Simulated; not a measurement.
# F6CuSn, a composed functional: a self-consistent calculation at fixed positions

Program: an electronic-structure code (development build), plane waves with its own PAW datasets. The cell matches entry 1537437 of the Crystallography Open Database, at 1.019 times its volume per atom.

## Input

Lengths are in Å, energies in eV and positions fractional. Keys for the starting density, mixing and convergence are left out.

```yaml
crystal:
  lattice:
    - [2.58082385, 1.49003588, 4.6350892]
    - [-2.58082385, 1.49003588, 4.6350892]
    - [0.0, -2.98008182, 4.6350892]
  atoms:
    - { symbol: F, position: [0.421, 0.809, 0.019] }
    - { symbol: F, position: [0.019, 0.421, 0.809] }
    - { symbol: F, position: [0.809, 0.019, 0.421] }
    - { symbol: F, position: [0.579, 0.191, 0.981] }
    - { symbol: F, position: [0.981, 0.579, 0.191] }
    - { symbol: F, position: [0.191, 0.981, 0.579] }
    - { symbol: Cu, position: [0.5, 0.5, 0.5] }
    - { symbol: Sn, position: [0.0, 0.0, 0.0] }
kpoints:
  mp_grid: { grid: [4, 4, 4], shift: [0.5, 0.5, 0.5] }
magnetization:
  spin_polarized: false
scf:
  occupations: { method: methfessel_paxton, width: 0.1585 }
  lower_state_search: "off"
hamiltonian:
  pseudopotentials: { kind: paw }
  xc: { exchange: { slater: 0.11, pbe: 0.89 }, correlation: pbe }
basis:
  ecutwfc: 420
```

## Result

- Free energy: -17448.1774 eV per cell, -2181.0222 eV per atom (its zero depends on the PAW datasets)
- Energy extrapolated to zero smearing: -17448.1635 eV per cell
- Valence electrons: 75
- k-points at the start of the run: 12
- Spin: not polarised

Electrons near each atom are the smooth valence density's integral over a sphere (radii in Å: F 0.96, Cu 1.40, Sn 1.40). The spheres may overlap, only waves up to 11 Å⁻¹ are summed, and the values aren't ionic charges.

| Atom | Electrons |
|---|---|
| F 1 | 6.68 |
| F 2 | 6.68 |
| F 3 | 6.68 |
| F 4 | 6.68 |
| F 5 | 6.68 |
| F 6 | 6.68 |
| Cu 7 | 17.61 |
| Sn 8 | 12.96 |

Long-wave Fourier components of the smooth valence density, as its integral over the cell times exp(-iG·r), in electrons:

| h k l | d, Å | Re | Im |
|---|---|---|---|
| 1 1 1 | 4.635 | -5.77 | 0.00 |
| 0 0 1 | 4.256 | -0.14 | 0.00 |
| 0 1 0 | 4.256 | -0.14 | 0.00 |
| 1 0 0 | 4.256 | -0.14 | 0.00 |
| 0 1 1 | 3.760 | 20.8 | 0.00 |
| 1 0 1 | 3.760 | 20.8 | 0.00 |
| 1 1 0 | 3.760 | 20.8 | 0.00 |
| 1 2 1 | 2.744 | 24.8 | 0.00 |
| 2 1 1 | 2.744 | 24.8 | 0.00 |
| 1 1 2 | 2.744 | 24.8 | 0.00 |
| 1 -1 0 | 2.581 | 7.26 | 0.00 |
| 0 1 -1 | 2.581 | 7.26 | 0.00 |
| 1 0 -1 | 2.581 | 7.26 | 0.00 |
| 2 2 1 | 2.361 | -10.8 | 0.00 |

This state isn't known to be the ground state.
